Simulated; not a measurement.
# K2Ge2Sn2, r2SCAN: a self-consistent calculation at fixed positions

Program: an electronic-structure code (development build), plane waves with its own PAW datasets. The cell is a known structure type with other elements put in, at an estimated volume. It was generated, and needn't be a real material.

## Input

Lengths are in Å, energies in eV and positions fractional. Keys for the starting density, mixing and convergence are left out.

```yaml
crystal:
  lattice:
    - [4.109464, 0.0, 0.0]
    - [-2.054732, 3.558905, 0.0]
    - [0.0, 0.0, 12.86461]
  atoms:
    - { symbol: K, position: [0.3333, 0.6667, 0.0] }
    - { symbol: K, position: [0.6666, 0.3333, 0.5] }
    - { symbol: Ge, position: [0.3333, 0.6667, 0.6709] }
    - { symbol: Ge, position: [0.6666, 0.3333, 0.1709] }
    - { symbol: Sn, position: [0.0, 0.0, 0.2742] }
    - { symbol: Sn, position: [0.0, 0.0, 0.7742] }
kpoints:
  mp_grid: { grid: [5, 5, 2], shift: [0.0, 0.0, 0.0] }
magnetization:
  spin_polarized: false
scf:
  occupations: { method: fermi_dirac }
  lower_state_search: "off"
hamiltonian:
  pseudopotentials: { kind: paw }
  xc: r2scan
basis:
  ecutwfc: 500
```

## Result

- Free energy: -23768.4545 eV per cell, -3961.4091 eV per atom (its zero depends on the PAW datasets)
- Energy extrapolated to zero smearing: -23768.3729 eV per cell
- Valence electrons: 74
- k-points at the start of the run: 18
- Spin: not polarised

Electrons near each atom are the smooth valence density's integral over a sphere (radii in Å: K 1.40, Ge 1.40, Sn 1.40). The spheres may overlap, only waves up to 11 Å⁻¹ are summed, and the values aren't ionic charges.

| Atom | Electrons |
|---|---|
| K 1 | 7.89 |
| K 2 | 7.89 |
| Ge 3 | 12.87 |
| Ge 4 | 12.87 |
| Sn 5 | 12.22 |
| Sn 6 | 12.22 |

Long-wave Fourier components of the smooth valence density, as its integral over the cell times exp(-iG·r), in electrons:

| h k l | d, Å | Re | Im |
|---|---|---|---|
| 0 0 2 | 6.432 | -22.0 | -14.1 |
| 0 1 0 | 3.559 | 2.29 | 0.00 |
| 1 0 0 | 3.559 | 2.28 | -0.01 |
| 1 -1 0 | 3.559 | 2.28 | -0.01 |
| 0 1 1 | 3.430 | -15.9 | 1.11 |
| 0 1 -1 | 3.430 | 15.9 | 1.11 |
| 1 0 1 | 3.430 | 15.9 | -1.10 |
| 1 0 -1 | 3.430 | -15.9 | -1.11 |
| 1 -1 1 | 3.430 | -15.9 | 1.10 |
| 1 -1 -1 | 3.430 | 15.9 | 1.11 |
| 0 0 4 | 3.216 | 16.3 | 8.34 |
| 0 1 2 | 3.114 | -15.9 | 13.4 |
| 0 1 -2 | 3.114 | -15.9 | -13.4 |
| 1 0 2 | 3.114 | -15.9 | 13.4 |

This state isn't known to be the ground state.
